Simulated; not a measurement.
# Tl3Se3As, a composed functional: a self-consistent calculation at fixed positions

Program: an electronic-structure code (development build), plane waves with its own PAW datasets. The cell is strained, with displaced atoms. It was generated, and needn't be a real material.

## Input

Lengths are in Å, energies in eV and positions fractional. Keys for the starting density, mixing and convergence are left out.

```yaml
crystal:
  lattice:
    - [5.047174, 2.75164, 2.329016]
    - [-4.908959, 2.626008, 2.191943]
    - [-0.039694, -5.527755, 2.441333]
  atoms:
    - { symbol: Tl, position: [0.199822, 0.209609, 0.591589] }
    - { symbol: Tl, position: [0.592875, 0.209347, 0.209185] }
    - { symbol: Tl, position: [0.205175, 0.587393, 0.206559] }
    - { symbol: Se, position: [0.648654, 0.646458, 0.035237] }
    - { symbol: Se, position: [0.04585, 0.651046, 0.652053] }
    - { symbol: Se, position: [0.647501, 0.043737, 0.659448] }
    - { symbol: As, position: [0.747891, 0.752363, 0.750778] }
kpoints:
  mp_grid: { grid: [4, 4, 4], shift: [0.5, 0.5, 0.0] }
magnetization:
  spin_polarized: false
scf:
  occupations: { method: methfessel_paxton, width: 0.2847 }
  lower_state_search: "off"
hamiltonian:
  pseudopotentials: { kind: paw }
  xc: { exchange: rpw86, correlation: pbe }
basis:
  ecutwfc: 420
```

## Result

- Free energy: -55976.2234 eV per cell, -7996.6033 eV per atom (its zero depends on the PAW datasets)
- Energy extrapolated to zero smearing: -55976.2281 eV per cell
- Valence electrons: 102
- k-points at the start of the run: 32
- Spin: not polarised

Electrons near each atom are the smooth valence density's integral over a sphere (radii in Å: Tl 1.40, Se 1.40, As 1.40). The spheres may overlap, only waves up to 11 Å⁻¹ are summed, and the values aren't ionic charges.

| Atom | Electrons |
|---|---|
| Tl 1 | 11.20 |
| Tl 2 | 11.22 |
| Tl 3 | 11.20 |
| Se 4 | 15.22 |
| Se 5 | 15.05 |
| Se 6 | 15.15 |
| As 7 | 14.60 |

Long-wave Fourier components of the smooth valence density, as the integral over the cell of the density times exp(-iG·r), in electrons:

| h k l | d, Å | Re | Im |
|---|---|---|---|
| 0 0 1 | 5.426 | -5.19 | 18.7 |
| 1 0 0 | 5.416 | -6.05 | 17.3 |
| 0 1 0 | 5.240 | -6.52 | 16.9 |
| 1 -1 0 | 4.975 | -0.26 | 0.74 |
| 1 0 -1 | 4.850 | -0.08 | 1.42 |
| 0 1 -1 | 4.742 | 0.91 | -0.38 |
| 1 -1 1 | 3.676 | 11.8 | 8.68 |
| 1 -1 -1 | 3.658 | 13.2 | -8.94 |
| 1 1 -1 | 3.468 | 12.0 | 9.01 |
| 1 0 1 | 3.268 | -24.9 | 20.9 |
| 0 1 1 | 3.223 | -24.3 | 21.2 |
| 1 1 0 | 3.152 | -23.0 | 20.2 |
| 2 -1 0 | 2.980 | -4.71 | 4.67 |
| 1 0 -2 | 2.901 | -3.47 | -3.61 |

This state isn't known to be the ground state.
